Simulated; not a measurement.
# V4Rh4Sb4, PBE: a self-consistent calculation at fixed positions

Program: an electronic-structure code (development build), plane waves with its own PAW datasets. The cell is a known structure type with other elements put in, then strained and with its atoms displaced. It was generated, and needn't be a real material.

## Input

Lengths are in Å, energies in eV and positions fractional. Keys for the starting density, mixing and convergence are left out.

```yaml
crystal:
  lattice:
    - [6.726251, -3.3e-05, 0.000116]
    - [-2.0e-05, 4.063686, -0.000129]
    - [0.000133, -0.000246, 7.746969]
  atoms:
    - { symbol: V, position: [0.02466, 0.228861, 0.819995] }
    - { symbol: V, position: [0.473142, 0.750184, 0.320893] }
    - { symbol: V, position: [0.534765, 0.267906, 0.672023] }
    - { symbol: V, position: [0.973584, 0.749271, 0.181389] }
    - { symbol: Rh, position: [0.139991, 0.25718, 0.44465] }
    - { symbol: Rh, position: [0.367594, 0.739302, 0.948997] }
    - { symbol: Rh, position: [0.644792, 0.234564, 0.06436] }
    - { symbol: Rh, position: [0.864358, 0.736511, 0.564133] }
    - { symbol: Sb, position: [0.267325, 0.243677, 0.121465] }
    - { symbol: Sb, position: [0.24092, 0.776685, 0.626373] }
    - { symbol: Sb, position: [0.77321, 0.249689, 0.384228] }
    - { symbol: Sb, position: [0.736376, 0.730419, 0.883118] }
kpoints:
  mp_grid: { grid: [3, 5, 3], shift: [0.5, 0.0, 0.5] }
magnetization:
  spin_polarized: false
scf:
  occupations: { method: fermi_dirac }
  lower_state_search: "off"
hamiltonian:
  pseudopotentials: { kind: paw }
  xc: pbe
basis:
  ecutwfc: 420
```

## Result

- Free energy: -63200.0705 eV per cell, -5266.6725 eV per atom (its zero depends on the PAW datasets)
- Energy extrapolated to zero smearing: -63199.7979 eV per cell
- Valence electrons: 180
- k-points at the start of the run: 23
- Spin: not polarised

Electrons near each atom are the smooth valence density's integral over a sphere (radii in Å: V 1.40, Rh 1.40, Sb 1.40). The spheres may overlap, only waves up to 11 Å⁻¹ are summed, and the values aren't ionic charges.

| Atom | Electrons |
|---|---|
| V 1 | 11.86 |
| V 2 | 11.84 |
| V 3 | 11.86 |
| V 4 | 11.85 |
| Rh 5 | 16.50 |
| Rh 6 | 16.51 |
| Rh 7 | 16.48 |
| Rh 8 | 16.50 |
| Sb 9 | 13.48 |
| Sb 10 | 13.46 |
| Sb 11 | 13.51 |
| Sb 12 | 13.50 |

Long-wave Fourier components of the smooth valence density, as its integral over the cell times exp(-iG·r), in electrons:

| h k l | d, Å | Re | Im |
|---|---|---|---|
| 0 0 1 | 7.747 | -0.33 | -0.34 |
| 1 0 0 | 6.726 | 0.38 | 1.12 |
| 1 0 1 | 5.079 | -20.0 | 1.13 |
| 1 0 -1 | 5.079 | -18.7 | -0.53 |
| 0 1 0 | 4.064 | -0.21 | -0.08 |
| 0 0 2 | 3.873 | 16.4 | -3.17 |
| 0 1 -1 | 3.599 | 12.7 | 2.36 |
| 0 1 1 | 3.599 | -10.8 | 1.05 |
| 1 -1 0 | 3.478 | 0.58 | -1.28 |
| 1 1 0 | 3.478 | 1.72 | -3.74 |
| 2 0 0 | 3.363 | -12.0 | 1.91 |
| 1 0 2 | 3.357 | -10.5 | 1.53 |
| 1 0 -2 | 3.357 | 8.12 | -1.07 |
| 1 -1 1 | 3.173 | 0.81 | 4.58 |

This state isn't known to be the ground state.
